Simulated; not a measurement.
# Pt2C6, a composed functional: a self-consistent calculation at fixed positions

Program: an electronic-structure code (development build), plane waves with its own PAW datasets. The cell is a known structure type with other elements put in, then strained and with its atoms displaced. It was generated, and needn't be a real material.

## Input

Lengths are in Å, energies in eV and positions fractional. Keys for the starting density, mixing and convergence are left out.

```yaml
crystal:
  lattice:
    - [4.222975, -0.011279, -0.022173]
    - [-0.011279, 4.272153, -0.005379]
    - [-0.022173, -0.005379, 4.313609]
  atoms:
    - { symbol: Pt, position: [0.991127, 0.011137, 0.040725] }
    - { symbol: Pt, position: [0.505664, 0.482183, 0.495489] }
    - { symbol: C, position: [0.265873, 0.989984, 0.500986] }
    - { symbol: C, position: [0.507359, 0.741088, 0.037065] }
    - { symbol: C, position: [0.709209, 0.949858, 0.495938] }
    - { symbol: C, position: [0.496716, 0.243187, 0.999523] }
    - { symbol: C, position: [0.992923, 0.511841, 0.714881] }
    - { symbol: C, position: [0.014899, 0.519712, 0.248231] }
kpoints:
  mp_grid: { grid: [4, 4, 4], shift: [0.5, 0.5, 0.5] }
magnetization:
  spin_polarized: false
scf:
  occupations: { method: fermi_dirac }
  lower_state_search: "off"
hamiltonian:
  pseudopotentials: { kind: paw }
  xc: { exchange: { rpw86: 0.89, rpbe: 0.11 }, correlation: pbe }
basis:
  ecutwfc: 420
```

## Result

- Free energy: -26689.0402 eV per cell, -3336.1300 eV per atom (its zero depends on the PAW datasets)
- Energy extrapolated to zero smearing: -26688.9963 eV per cell
- Valence electrons: 60
- k-points at the start of the run: 32
- Spin: not polarised

Electrons near each atom are the smooth valence density's integral over a sphere (radii in Å: Pt 1.40, C 1.06). The spheres may overlap, only waves up to 11 Å⁻¹ are summed, and the values aren't ionic charges.

| Atom | Electrons |
|---|---|
| Pt 1 | 16.98 |
| Pt 2 | 17.16 |
| C 3 | 3.43 |
| C 4 | 3.38 |
| C 5 | 3.49 |
| C 6 | 3.39 |
| C 7 | 3.35 |
| C 8 | 3.44 |

Long-wave Fourier components of the smooth valence density, as its integral over the cell times exp(-iG·r), in electrons:

| h k l | d, Å | Re | Im |
|---|---|---|---|
| 0 0 1 | 4.313 | -1.12 | -4.64 |
| 0 1 0 | 4.272 | -0.09 | -0.82 |
| 1 0 0 | 4.223 | -1.00 | 1.10 |
| 0 1 -1 | 3.039 | 16.9 | 1.93 |
| 1 0 -1 | 3.033 | 17.2 | 2.26 |
| 0 1 1 | 3.031 | 17.6 | -2.84 |
| 1 -1 0 | 3.011 | 16.9 | -0.54 |
| 1 0 1 | 3.002 | 17.0 | -1.70 |
| 1 1 0 | 2.995 | 15.7 | 0.86 |
| 1 -1 -1 | 2.476 | -0.49 | 4.74 |
| 1 1 -1 | 2.471 | 0.95 | 1.97 |
| 1 -1 1 | 2.463 | 1.15 | -0.14 |
| 1 1 1 | 2.450 | 0.85 | -2.89 |
| 0 0 2 | 2.157 | 16.0 | -4.24 |

This state isn't known to be the ground state.
